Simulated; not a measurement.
# NNd, r2SCAN: a self-consistent calculation at fixed positions

Program: an electronic-structure code (development build), plane waves with its own PAW datasets. The cell is a known structure type with other elements put in, then strained and with its atoms displaced. It was generated, and needn't be a real material.

## Input

Lengths are in Å, energies in eV and positions fractional. Keys for the starting density, mixing and convergence are left out.

```yaml
crystal:
  lattice:
    - [3.654518, 0.03078, 0.019532]
    - [0.03078, 3.604976, -0.024546]
    - [0.019532, -0.024546, 3.638242]
  atoms:
    - { symbol: "N", position: [0.988958, 0.991596, 0.997784] }
    - { symbol: Nd, position: [0.498069, 0.499198, 0.510843] }
kpoints:
  mp_grid: { grid: [5, 5, 5], shift: [0.0, 0.0, 0.0] }
magnetization:
  spin_polarized: false
scf:
  occupations: { method: fermi_dirac }
  lower_state_search: standard
hamiltonian:
  pseudopotentials: { kind: paw }
  xc: r2scan
basis:
  ecutwfc: 500
```

## Result

- Free energy: -7726.8410 eV per cell, -3863.4205 eV per atom (its zero depends on the PAW datasets)
- Energy extrapolated to zero smearing: -7726.6657 eV per cell
- Valence electrons: 19
- k-points at the start of the run: 63
- Spin: not polarised

Electrons near each atom are the smooth valence density's integral over a sphere (radii in Å: N 1.02, Nd 1.40). The spheres may overlap, only waves up to 11 Å⁻¹ are summed, and the values aren't ionic charges.

| Atom | Electrons |
|---|---|
| N 1 | 4.42 |
| Nd 2 | 11.32 |

Long-wave Fourier components of the smooth valence density, as its integral over the cell times exp(-iG·r), in electrons:

| h k l | d, Å | Re | Im |
|---|---|---|---|
| 1 0 0 | 3.654 | -4.00 | 0.19 |
| 0 0 1 | 3.638 | -3.94 | 0.61 |
| 0 1 0 | 3.604 | -3.92 | 0.18 |
| 1 0 1 | 2.592 | 8.29 | -0.06 |
| 1 1 0 | 2.588 | 8.27 | 0.45 |
| 0 1 -1 | 2.578 | 8.21 | 0.50 |
| 1 0 -1 | 2.564 | 8.15 | 0.58 |
| 1 -1 0 | 2.544 | 8.08 | 0.08 |
| 0 1 1 | 2.543 | 8.05 | -0.14 |
| 1 1 -1 | 2.111 | -1.71 | -0.10 |
| 1 1 1 | 2.107 | -1.71 | 0.46 |
| 1 -1 1 | 2.102 | -1.69 | 0.29 |
| 1 -1 -1 | 2.068 | -1.62 | -0.26 |
| 2 0 0 | 1.827 | 3.98 | 0.27 |

This state isn't known to be the ground state.
